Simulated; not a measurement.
# WC, a composed functional: a self-consistent calculation at fixed positions

Program: an electronic-structure code (development build), plane waves with its own PAW datasets. The cell matches entry 2102259 of the Crystallography Open Database, at 1.006 times its volume per atom.

## Input

Lengths are in Å, energies in eV and positions fractional. Keys for the starting density, mixing and convergence are left out.

```yaml
crystal:
  lattice:
    - [2.90286376, 0.0, 0.0]
    - [-1.45143188, 2.51395175, 0.0]
    - [0.0, 0.0, 2.83483571]
  atoms:
    - { symbol: W, position: [0.0, 0.0, 0.0] }
    - { symbol: C, position: [0.66667, 0.33333, 0.5] }
kpoints:
  mp_grid: { grid: [7, 7, 6], shift: [0.0, 0.0, 0.5] }
magnetization:
  spin_polarized: false
scf:
  occupations: { method: cold, width: 0.0194 }
  lower_state_search: "off"
hamiltonian:
  pseudopotentials: { kind: paw }
  xc:
    exchange: { pbe: { weight: 1.0, kappa: 0.844, mu: 0.1496 } }
    correlation: pbe
basis:
  ecutwfc: 420
```

## Result

- Free energy: -10530.2728 eV per cell, -5265.1364 eV per atom (its zero depends on the PAW datasets)
- Energy extrapolated to zero smearing: -10530.2727 eV per cell
- Valence electrons: 18
- k-points at the start of the run: 24
- Spin: not polarised

Electrons near each atom are the smooth valence density's integral over a sphere (radii in Å: W 1.40, C 1.06). The spheres may overlap, only waves up to 11 Å⁻¹ are summed, and the values aren't ionic charges.

| Atom | Electrons |
|---|---|
| W 1 | 13.01 |
| C 2 | 4.08 |

Long-wave Fourier components of the smooth valence density, as its integral over the cell times exp(-iG·r), in electrons:

| h k l | d, Å | Re | Im |
|---|---|---|---|
| 0 0 1 | 2.835 | 4.62 | 0.00 |
| 0 1 0 | 2.514 | 4.84 | -1.60 |
| 1 0 0 | 2.514 | 4.84 | 1.60 |
| 1 -1 0 | 2.514 | 4.84 | -1.60 |
| 0 1 1 | 1.881 | 3.90 | 0.90 |
| 0 1 -1 | 1.881 | 3.90 | 0.90 |
| 1 0 1 | 1.881 | 3.90 | -0.90 |
| 1 0 -1 | 1.881 | 3.90 | -0.90 |
| 1 -1 1 | 1.881 | 3.90 | 0.90 |
| 1 -1 -1 | 1.881 | 3.90 | 0.90 |
| 1 1 0 | 1.451 | 2.04 | 0.00 |
| 1 -2 0 | 1.451 | 2.04 | 0.00 |
| 2 -1 0 | 1.451 | 2.04 | 0.00 |
| 0 0 2 | 1.417 | 1.84 | 0.00 |

This state isn't known to be the ground state.
